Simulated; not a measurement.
# Ir6Hf2, PBE: a self-consistent calculation at fixed positions

Program: an electronic-structure code (development build), plane waves with its own PAW datasets. The cell is disordered. It was generated, and needn't be a real material.

## Input

Lengths are in Å, energies in eV and positions fractional. Keys for the starting density, mixing and convergence are left out.

```yaml
crystal:
  lattice:
    - [5.466117, -0.443075, 0.505099]
    - [0.057439, 4.756457, 0.323735]
    - [-0.141991, 0.013912, 5.009802]
  atoms:
    - { symbol: Ir, position: [0.798127, 0.294825, 0.863796] }
    - { symbol: Ir, position: [0.812877, 0.047544, 0.462595] }
    - { symbol: Ir, position: [0.498877, 0.680347, 0.645933] }
    - { symbol: Ir, position: [0.382321, 0.167296, 0.739744] }
    - { symbol: Ir, position: [0.171395, 0.542479, 0.991967] }
    - { symbol: Ir, position: [0.997958, 0.571001, 0.453133] }
    - { symbol: Hf, position: [0.638074, 0.697383, 0.135447] }
    - { symbol: Hf, position: [0.264488, 0.061062, 0.255] }
kpoints:
  mp_grid: { grid: [4, 4, 4], shift: [0.5, 0.5, 0.5] }
magnetization:
  spin_polarized: false
scf:
  occupations: { method: fermi_dirac }
  lower_state_search: "off"
hamiltonian:
  pseudopotentials: { kind: paw }
  xc: pbe
basis:
  ecutwfc: 420
```

## Result

- Free energy: -103052.7713 eV per cell, -12881.5964 eV per atom (its zero depends on the PAW datasets)
- Energy extrapolated to zero smearing: -103052.6407 eV per cell
- Valence electrons: 154
- k-points at the start of the run: 32
- Spin: not polarised

Electrons near each atom are the smooth valence density's integral over a sphere (radii in Å: Ir 1.40, Hf 1.40). The spheres may overlap, only waves up to 11 Å⁻¹ are summed, and the values aren't ionic charges.

| Atom | Electrons |
|---|---|
| Ir 1 | 16.42 |
| Ir 2 | 16.41 |
| Ir 3 | 16.54 |
| Ir 4 | 16.41 |
| Ir 5 | 16.46 |
| Ir 6 | 16.28 |
| Hf 7 | 24.38 |
| Hf 8 | 24.32 |

Long-wave Fourier components of the smooth valence density, as its integral over the cell times exp(-iG·r), in electrons:

| h k l | d, Å | Re | Im |
|---|---|---|---|
| 1 0 0 | 5.484 | -10.7 | -0.58 |
| 0 0 1 | 4.988 | 0.72 | -9.95 |
| 0 1 0 | 4.745 | -2.02 | 5.37 |
| 1 0 1 | 3.821 | -14.3 | -11.5 |
| 1 -1 0 | 3.713 | 2.08 | 2.89 |
| 0 1 1 | 3.574 | 0.94 | -13.0 |
| 1 0 -1 | 3.571 | -2.68 | 5.54 |
| 1 1 0 | 3.475 | -20.4 | -21.8 |
| 0 1 -1 | 3.317 | -31.5 | 14.2 |
| 1 -1 -1 | 2.996 | 10.8 | 18.9 |
| 1 1 1 | 2.992 | -17.9 | 6.42 |
| 1 -1 1 | 2.961 | -6.60 | -15.3 |
| 2 0 0 | 2.742 | -18.7 | 0.20 |
| 1 1 -1 | 2.729 | 13.3 | -23.7 |

This state isn't known to be the ground state.
